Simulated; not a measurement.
# Li8Cd8, BLYP: a self-consistent calculation at fixed positions

Program: an electronic-structure code (development build), plane waves with its own PAW datasets. The cell is a known structure type with other elements put in, at an estimated volume. It was generated, and needn't be a real material.

## Input

Lengths are in Å, energies in eV and positions fractional. Keys for the starting density, mixing and convergence are left out.

```yaml
crystal:
  lattice:
    - [7.468723, 0.0, 0.0]
    - [9.0e-06, 8.105237, 0.0]
    - [0.0, 0.0, 6.403262]
  atoms:
    - { symbol: Li, position: [0.13611, 0.13716, 0.46098] }
    - { symbol: Li, position: [0.63611, 0.36284, 0.46098] }
    - { symbol: Li, position: [0.86389, 0.13716, 0.96098] }
    - { symbol: Li, position: [0.86389, 0.86284, 0.46098] }
    - { symbol: Li, position: [0.13611, 0.86284, 0.96098] }
    - { symbol: Li, position: [0.36389, 0.63716, 0.46098] }
    - { symbol: Li, position: [0.36389, 0.36284, 0.96098] }
    - { symbol: Li, position: [0.63611, 0.63716, 0.96098] }
    - { symbol: Cd, position: [0.17239, 0.85283, 0.33564] }
    - { symbol: Cd, position: [0.67239, 0.64717, 0.33564] }
    - { symbol: Cd, position: [0.82761, 0.85283, 0.83564] }
    - { symbol: Cd, position: [0.82761, 0.14717, 0.33564] }
    - { symbol: Cd, position: [0.17239, 0.14717, 0.83564] }
    - { symbol: Cd, position: [0.32761, 0.35283, 0.33564] }
    - { symbol: Cd, position: [0.32761, 0.64717, 0.83564] }
    - { symbol: Cd, position: [0.67239, 0.35283, 0.83564] }
kpoints:
  mp_grid: { grid: [3, 3, 3], shift: [0.0, 0.0, 0.0] }
magnetization:
  spin_polarized: false
scf:
  occupations: { method: fermi_dirac, width: 0.1426 }
  lower_state_search: "off"
hamiltonian:
  pseudopotentials: { kind: paw }
  xc: blyp
basis:
  ecutwfc: 420
```

## Result

- Free energy: -67795.7346 eV per cell, -4237.2334 eV per atom (its zero depends on the PAW datasets)
- Energy extrapolated to zero smearing: -67795.4863 eV per cell
- Valence electrons: 184
- k-points at the start of the run: 8
- Spin: not polarised

Electrons near each atom are the smooth valence density's integral over a sphere (radii in Å: Li 1.40, Cd 1.40). The spheres may overlap, only waves up to 11 Å⁻¹ are summed, and the values aren't ionic charges.

| Atom | Electrons |
|---|---|
| Li 1 | 3.05 |
| Li 2 | 3.05 |
| Li 3 | 3.05 |
| Li 4 | 3.05 |
| Li 5 | 3.05 |
| Li 6 | 3.05 |
| Li 7 | 3.05 |
| Li 8 | 3.05 |
| Cd 9 | 18.81 |
| Cd 10 | 18.81 |
| Cd 11 | 18.81 |
| Cd 12 | 18.81 |
| Cd 13 | 18.81 |
| Cd 14 | 18.81 |
| Cd 15 | 18.81 |
| Cd 16 | 18.81 |

Long-wave Fourier components of the smooth valence density, as its integral over the cell times exp(-iG·r), in electrons:

| h k l | d, Å | Re | Im |
|---|---|---|---|
| 1 1 0 | 5.492 | 47.9 | 0.00 |
| 1 -1 0 | 5.492 | 47.9 | 0.00 |
| 0 2 0 | 4.053 | -37.3 | 0.00 |
| 2 0 0 | 3.734 | -70.6 | 0.00 |
| 0 0 2 | 3.202 | -40.1 | 106 |
| 1 2 1 | 3.113 | -37.2 | -77.6 |
| 1 2 -1 | 3.113 | -37.2 | 77.6 |
| 1 -2 1 | 3.113 | 37.2 | 77.6 |
| 1 -2 -1 | 3.113 | 37.2 | -77.6 |
| 2 1 1 | 2.997 | -25.8 | -58.3 |
| 2 1 -1 | 2.997 | -25.8 | 58.3 |
| 2 -1 1 | 2.997 | 25.8 | 58.3 |
| 2 -1 -1 | 2.997 | 25.8 | -58.3 |
| 1 1 2 | 2.766 | -8.31 | 28.1 |

This state isn't known to be the ground state.
